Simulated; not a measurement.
# Al4O8H4, PBE: a self-consistent calculation at fixed positions

Program: an electronic-structure code (development build), plane waves with its own PAW datasets. The cell is a known structure type with other elements put in, at an estimated volume, with no exact symmetry. It was generated, and needn't be a real material.

## Input

Lengths are in Å, energies in eV and positions fractional. Keys for the starting density, mixing and convergence are left out.

```yaml
crystal:
  lattice:
    - [4.26827298, -0.11819979, 0.13104295]
    - [-0.25315729, 9.06169072, -0.04832624]
    - [0.08472392, -0.01458834, 2.78567253]
  atoms:
    - { symbol: Al, position: [0.046721, 0.854036, 0.734951] }
    - { symbol: Al, position: [0.952263, 0.141117, 0.244173] }
    - { symbol: Al, position: [0.552263, 0.644368, 0.247817] }
    - { symbol: Al, position: [0.458236, 0.355949, 0.748565] }
    - { symbol: O, position: [0.710286, 0.200897, 0.746892] }
    - { symbol: O, position: [0.285237, 0.801599, 0.238569] }
    - { symbol: O, position: [0.213253, 0.297571, 0.248372] }
    - { symbol: O, position: [0.78445, 0.699014, 0.770637] }
    - { symbol: O, position: [0.195455, 0.052722, 0.753519] }
    - { symbol: O, position: [0.799067, 0.943471, 0.256403] }
    - { symbol: O, position: [0.695642, 0.444353, 0.250302] }
    - { symbol: O, position: [0.304993, 0.554516, 0.753876] }
    - { symbol: H, position: [0.416402, 0.087922, 0.754491] }
    - { symbol: H, position: [0.595559, 0.911954, 0.254514] }
    - { symbol: H, position: [0.914168, 0.40962, 0.247923] }
    - { symbol: H, position: [0.08861, 0.587938, 0.743193] }
kpoints:
  mp_grid: { grid: [4, 2, 6], shift: [0.5, 0.0, 0.5] }
magnetization:
  spin_polarized: false
scf:
  occupations: { method: fermi_dirac }
hamiltonian:
  pseudopotentials: { kind: paw }
  xc: pbe
basis:
  ecutwfc: 420
```

## Result

- Free energy: -6767.5202 eV per cell, -422.9700 eV per atom (its zero depends on the PAW datasets)
- Energy extrapolated to zero smearing: -6767.5202 eV per cell
- Valence electrons: 64
- k-points at the start of the run: 24
- Spin: not polarised

Electrons near each atom are the smooth valence density's integral over a sphere (radii in Å: Al 1.40, O 0.95, H 0.66). The spheres may overlap, only waves up to 11 Å⁻¹ are summed, and the values aren't ionic charges.

| Atom | Electrons |
|---|---|
| Al 1 | 4.70 |
| Al 2 | 4.60 |
| Al 3 | 4.67 |
| Al 4 | 4.63 |
| O 5 | 5.95 |
| O 6 | 5.95 |
| O 7 | 5.99 |
| O 8 | 6.03 |
| O 9 | 6.07 |
| O 10 | 6.13 |
| O 11 | 6.06 |
| O 12 | 6.05 |
| H 13 | 1.06 |
| H 14 | 1.28 |
| H 15 | 0.98 |
| H 16 | 1.01 |

Long-wave Fourier components of the smooth valence density, as its integral over the cell times exp(-iG·r), in electrons:

| h k l | d, Å | Re | Im |
|---|---|---|---|
| 0 1 0 | 9.051 | 0.13 | 0.06 |
| 0 2 0 | 4.526 | -1.11 | 0.21 |
| 1 0 0 | 4.257 | -0.28 | 0.13 |
| 1 -1 0 | 3.937 | 5.57 | -0.25 |
| 1 1 0 | 3.773 | 5.26 | -0.07 |
| 1 -2 0 | 3.190 | 0.75 | -0.09 |
| 1 2 0 | 3.019 | -0.90 | -0.06 |
| 0 3 0 | 3.017 | 0.01 | 0.51 |
| 0 0 1 | 2.782 | 0.84 | -0.04 |
| 0 1 -1 | 2.665 | -0.22 | 0.89 |
| 0 1 1 | 2.653 | -0.31 | 0.62 |
| 1 -3 0 | 2.528 | 5.00 | 0.28 |
| 1 3 0 | 2.400 | 5.16 | 0.08 |
| 1 0 1 | 2.396 | 0.47 | -0.28 |

This state isn't known to be the ground state.
